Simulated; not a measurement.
# Si4Nb12, PBE: a self-consistent calculation at fixed positions

Program: an electronic-structure code (development build), plane waves with its own PAW datasets. The cell is a slab in vacuum. It was generated, and needn't be a real material.

## Input

Lengths are in Å, energies in eV and positions fractional. Keys for the starting density, mixing and convergence are left out.

```yaml
crystal:
  lattice:
    - [4.277824, 0.0, 0.0]
    - [-0.215014, 4.246407, 0.0]
    - [0.0, 0.0, 26.419933]
  atoms:
    - { symbol: Si, position: [0.976118, 0.964482, 0.042975] }
    - { symbol: Si, position: [0.978716, 0.918579, 0.194234] }
    - { symbol: Si, position: [0.095458, 0.892825, 0.354717] }
    - { symbol: Si, position: [0.117235, 0.875706, 0.526218] }
    - { symbol: Nb, position: [0.518644, 0.493579, 0.040184] }
    - { symbol: Nb, position: [0.54401, 0.424638, 0.203207] }
    - { symbol: Nb, position: [0.636675, 0.428719, 0.365517] }
    - { symbol: Nb, position: [0.655716, 0.322841, 0.525469] }
    - { symbol: Nb, position: [0.049805, 0.503604, 0.121654] }
    - { symbol: Nb, position: [0.073604, 0.368405, 0.28409] }
    - { symbol: Nb, position: [0.172904, 0.398336, 0.441935] }
    - { symbol: Nb, position: [0.182377, 0.344536, 0.596633] }
    - { symbol: Nb, position: [0.546461, 0.978432, 0.121529] }
    - { symbol: Nb, position: [0.594206, 0.893878, 0.275418] }
    - { symbol: Nb, position: [0.647049, 0.861341, 0.445533] }
    - { symbol: Nb, position: [0.674197, 0.825756, 0.605946] }
kpoints:
  mp_grid: { grid: [4, 4, 1], shift: [0.0, 0.5, 0.0] }
magnetization:
  spin_polarized: false
scf:
  occupations: { method: fermi_dirac }
  lower_state_search: "off"
hamiltonian:
  pseudopotentials: { kind: paw }
  xc: pbe
basis:
  ecutwfc: 420
```

## Result

- Free energy: -57166.0116 eV per cell, -3572.8757 eV per atom (its zero depends on the PAW datasets)
- Energy extrapolated to zero smearing: -57165.7550 eV per cell
- Valence electrons: 172
- k-points at the start of the run: 8
- Spin: not polarised

Electrons near each atom are the smooth valence density's integral over a sphere (radii in Å: Si 1.40, Nb 1.40). The spheres may overlap, only waves up to 11 Å⁻¹ are summed, and the values aren't ionic charges.

| Atom | Electrons |
|---|---|
| Si 1 | 3.12 |
| Si 2 | 3.40 |
| Si 3 | 3.24 |
| Si 4 | 3.29 |
| Nb 5 | 11.06 |
| Nb 6 | 11.33 |
| Nb 7 | 11.28 |
| Nb 8 | 11.33 |
| Nb 9 | 11.29 |
| Nb 10 | 11.28 |
| Nb 11 | 11.25 |
| Nb 12 | 11.25 |
| Nb 13 | 11.31 |
| Nb 14 | 11.31 |
| Nb 15 | 11.30 |
| Nb 16 | 11.13 |

Long-wave Fourier components of the smooth valence density, as its integral over the cell times exp(-iG·r), in electrons:

| h k l | d, Å | Re | Im |
|---|---|---|---|
| 0 0 1 | 26.420 | -37.3 | -67.0 |
| 0 0 2 | 13.210 | 18.0 | -29.9 |
| 0 0 3 | 8.807 | -8.78 | 1.37 |
| 0 0 4 | 6.605 | -10.8 | -19.1 |
| 0 0 5 | 5.284 | 4.59 | -12.0 |
| 0 0 6 | 4.403 | -20.3 | 20.1 |
| 1 0 0 | 4.272 | -22.6 | 16.1 |
| 0 1 0 | 4.246 | -24.0 | -9.95 |
| 1 0 1 | 4.218 | 5.49 | 3.48 |
| 1 0 -1 | 4.218 | -7.82 | -16.9 |
| 0 1 1 | 4.193 | -3.08 | 19.3 |
| 0 1 -1 | 4.193 | 5.01 | -3.91 |
| 1 0 2 | 4.065 | -5.15 | 6.35 |
| 1 0 -2 | 4.065 | -3.50 | -2.86 |

This state isn't known to be the ground state.
